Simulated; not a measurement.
# Au4Rh4As4, PBE: a self-consistent calculation at fixed positions

Program: an electronic-structure code (development build), plane waves with its own PAW datasets. The cell is a known structure type with other elements put in, at an estimated volume. It was generated, and needn't be a real material.

## Input

Lengths are in Å, energies in eV and positions fractional. Keys for the starting density, mixing and convergence are left out.

```yaml
crystal:
  lattice:
    - [6.331555, 0.0, 0.0]
    - [0.0, 4.007774, 0.0]
    - [0.0, 0.0, 7.520193]
  atoms:
    - { symbol: Au, position: [0.86, 0.25, 0.06] }
    - { symbol: Au, position: [0.64, 0.75, 0.56] }
    - { symbol: Au, position: [0.36, 0.25, 0.44] }
    - { symbol: Au, position: [0.14, 0.75, 0.94] }
    - { symbol: Rh, position: [0.97, 0.25, 0.677] }
    - { symbol: Rh, position: [0.53, 0.75, 0.177] }
    - { symbol: Rh, position: [0.47, 0.25, 0.823] }
    - { symbol: Rh, position: [0.03, 0.75, 0.323] }
    - { symbol: As, position: [0.247, 0.25, 0.121] }
    - { symbol: As, position: [0.253, 0.75, 0.621] }
    - { symbol: As, position: [0.747, 0.25, 0.379] }
    - { symbol: As, position: [0.753, 0.75, 0.879] }
kpoints:
  mp_grid: { grid: [3, 5, 3], shift: [0.5, 0.0, 0.5] }
magnetization:
  spin_polarized: false
scf:
  occupations: { method: fermi_dirac }
  lower_state_search: "off"
hamiltonian:
  pseudopotentials: { kind: paw }
  xc: pbe
basis:
  ecutwfc: 420
```

## Result

- Free energy: -97630.0467 eV per cell, -8135.8372 eV per atom (its zero depends on the PAW datasets)
- Energy extrapolated to zero smearing: -97629.8958 eV per cell
- Valence electrons: 204
- k-points at the start of the run: 12
- Spin: not polarised

Electrons near each atom are the smooth valence density's integral over a sphere (radii in Å: Au 1.40, Rh 1.40, As 1.40). The spheres may overlap, only waves up to 11 Å⁻¹ are summed, and the values aren't ionic charges.

| Atom | Electrons |
|---|---|
| Au 1 | 18.15 |
| Au 2 | 18.15 |
| Au 3 | 18.15 |
| Au 4 | 18.15 |
| Rh 5 | 16.12 |
| Rh 6 | 16.12 |
| Rh 7 | 16.12 |
| Rh 8 | 16.12 |
| As 9 | 14.39 |
| As 10 | 14.39 |
| As 11 | 14.39 |
| As 12 | 14.39 |

Long-wave Fourier components of the smooth valence density, as its integral over the cell times exp(-iG·r), in electrons:

| h k l | d, Å | Re | Im |
|---|---|---|---|
| 1 0 1 | 4.843 | 13.0 | 0.00 |
| 1 0 -1 | 4.843 | 13.0 | 0.00 |
| 0 0 2 | 3.760 | 11.9 | 0.00 |
| 0 1 1 | 3.537 | -6.43 | 0.00 |
| 0 1 -1 | 3.537 | 6.43 | 0.00 |
| 1 0 2 | 3.233 | -8.81 | 0.00 |
| 1 0 -2 | 3.233 | 8.81 | 0.00 |
| 2 0 0 | 3.166 | -8.73 | 0.00 |
| 1 1 1 | 3.088 | 1.15 | 0.00 |
| 1 1 -1 | 3.088 | 1.15 | 0.00 |
| 1 -1 1 | 3.088 | -1.15 | 0.00 |
| 1 -1 -1 | 3.088 | -1.15 | 0.00 |
| 2 0 1 | 2.918 | 1.61 | 0.00 |
| 2 0 -1 | 2.918 | -1.61 | 0.00 |

This state isn't known to be the ground state.
